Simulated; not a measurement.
# V2F4, PBE +U: a self-consistent calculation at fixed positions

Program: an electronic-structure code (development build), plane waves with its own PAW datasets. The cell is a known structure type with other elements put in, at an estimated volume. It was generated, and needn't be a real material.

## Input

Lengths are in Å, energies in eV and positions fractional. Keys for the starting density, mixing and convergence are left out.

```yaml
crystal:
  lattice:
    - [4.94022741, 0.0, 0.0]
    - [0.0, 4.94022741, 0.0]
    - [0.0, 0.0, 3.24746677]
  atoms:
    - { symbol: V, position: [0.0, 0.0, 0.0], spin: 3.0 }
    - { symbol: V, position: [0.5, 0.5, 0.5], spin: 3.0 }
    - { symbol: F, position: [0.304, 0.304, 0.0] }
    - { symbol: F, position: [0.696, 0.696, 0.0] }
    - { symbol: F, position: [0.804, 0.196, 0.5] }
    - { symbol: F, position: [0.196, 0.804, 0.5] }
kpoints:
  mp_grid: { grid: [4, 4, 6], shift: [0.5, 0.5, 0.0] }
magnetization:
  spin_polarized: true
scf:
  occupations: { method: fermi_dirac, width: 0.0107 }
  lower_state_search: full
hamiltonian:
  pseudopotentials: { kind: paw }
  xc: pbe
  hubbard:
    projectors: all-electron-ortho-atomic
    sites: [{ species: V, l: d, u_eff: 3.1 }]
basis:
  ecutwfc: 420
```

## Result

- Free energy: -9060.3585 eV per cell, -1510.0597 eV per atom (its zero depends on the PAW datasets)
- Energy extrapolated to zero smearing: -9060.3585 eV per cell
- Valence electrons: 54
- k-points at the start of the run: 48 (the crystal's symmetry wasn't imposed)
- Spin: collinear
- Total spin moment of the cell: about 0.0 μB

Electrons near each atom are the smooth valence density's integral over a sphere (radii in Å: V 1.40, F 0.96). The spheres may overlap, only waves up to 11 Å⁻¹ are summed, and the values aren't ionic charges. The spin moments are the program's own, from other spheres that don't overlap.

| Atom | Electrons | Spin moment, μB |
|---|---|---|
| V 1 | 12.05 | -2.30 |
| V 2 | 12.05 | 2.30 |
| F 3 | 6.75 | 0.01 |
| F 4 | 6.75 | 0.01 |
| F 5 | 6.75 | -0.01 |
| F 6 | 6.75 | -0.01 |

Long-wave Fourier components of the smooth valence density, as its integral over the cell times exp(-iG·r), in electrons:

| h k l | d, Å | Re | Im |
|---|---|---|---|
| 1 1 0 | 3.493 | 20.8 | 0.00 |
| 1 -1 0 | 3.493 | 20.8 | 0.00 |
| 0 1 1 | 2.714 | 8.69 | 0.00 |
| 0 1 -1 | 2.714 | 8.69 | 0.00 |
| 1 0 1 | 2.714 | 8.69 | 0.00 |
| 1 0 -1 | 2.714 | 8.69 | 0.00 |
| 0 2 0 | 2.470 | -0.58 | 0.00 |
| 2 0 0 | 2.470 | -0.58 | 0.00 |
| 1 1 1 | 2.378 | -16.7 | 0.00 |
| 1 1 -1 | 2.378 | -16.7 | 0.00 |
| 1 -1 1 | 2.378 | 16.7 | 0.00 |
| 1 -1 -1 | 2.378 | 16.7 | 0.00 |
| 1 2 0 | 2.209 | 10.5 | 0.00 |
| 1 -2 0 | 2.209 | -10.5 | 0.00 |

This state isn't known to be the ground state.
